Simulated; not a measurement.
# O4Ir2, revPBE0: a self-consistent calculation at fixed positions

Program: an electronic-structure code (development build), plane waves with its own PAW datasets. The cell is a known structure type with other elements put in, at an estimated volume. It was generated, and needn't be a real material.

## Input

Lengths are in Å, energies in eV and positions fractional. Keys for the starting density, mixing and convergence are left out.

```yaml
crystal:
  lattice:
    - [4.600074, 0.0, 0.0]
    - [0.0, 4.600074, 0.0]
    - [0.0, 0.0, 3.166458]
  atoms:
    - { symbol: O, position: [0.307, 0.307, 0.0] }
    - { symbol: O, position: [0.193, 0.807, 0.5] }
    - { symbol: O, position: [0.693, 0.693, 0.0] }
    - { symbol: O, position: [0.807, 0.193, 0.5] }
    - { symbol: Ir, position: [0.0, 0.0, 0.0], spin: 1.0 }
    - { symbol: Ir, position: [0.5, 0.5, 0.5], spin: 1.0 }
kpoints:
  mp_grid: { grid: [4, 4, 6], shift: [0, 0, 0] }
magnetization:
  spin_polarized: true
scf:
  occupations: { method: fermi_dirac }
hamiltonian:
  pseudopotentials: { kind: paw }
  xc: revpbe0
basis:
  ecutwfc: 420
```

## Result

- Free energy: -26150.1338 eV per cell, -4358.3556 eV per atom (its zero depends on the PAW datasets)
- Energy extrapolated to zero smearing: -26150.1305 eV per cell
- Valence electrons: 58
- k-points at the start of the run: 24
- Spin: collinear
- Total spin moment of the cell: about 2.0 μB

Electrons near each atom are the smooth valence density's integral over a sphere (radii in Å: O 0.95, Ir 1.40). The spheres may overlap, only waves up to 11 Å⁻¹ are summed, and the values aren't ionic charges. The spin moments are the program's own, from other spheres that don't overlap.

| Atom | Electrons | Spin moment, μB |
|---|---|---|
| O 1 | 5.76 | 0.18 |
| O 2 | 5.76 | 0.18 |
| O 3 | 5.76 | 0.18 |
| O 4 | 5.76 | 0.18 |
| Ir 5 | 16.33 | 0.46 |
| Ir 6 | 16.33 | 0.46 |

Long-wave Fourier components of the smooth valence density, as its integral over the cell times exp(-iG·r), in electrons:

| h k l | d, Å | Re | Im |
|---|---|---|---|
| 1 1 0 | 3.253 | 23.1 | 0.00 |
| 1 -1 0 | 3.253 | 23.1 | 0.00 |
| 0 1 1 | 2.608 | 11.2 | 0.00 |
| 0 1 -1 | 2.608 | 11.2 | 0.00 |
| 1 0 1 | 2.608 | 11.2 | 0.00 |
| 1 0 -1 | 2.608 | 11.2 | 0.00 |
| 0 2 0 | 2.300 | 3.71 | 0.00 |
| 2 0 0 | 2.300 | 3.71 | 0.00 |
| 1 1 1 | 2.269 | -12.2 | 0.00 |
| 1 1 -1 | 2.269 | -12.2 | 0.00 |
| 1 -1 1 | 2.269 | 12.2 | 0.00 |
| 1 -1 -1 | 2.269 | 12.2 | 0.00 |
| 1 2 0 | 2.057 | 7.69 | 0.00 |
| 1 -2 0 | 2.057 | -7.69 | 0.00 |

This state isn't known to be the ground state.
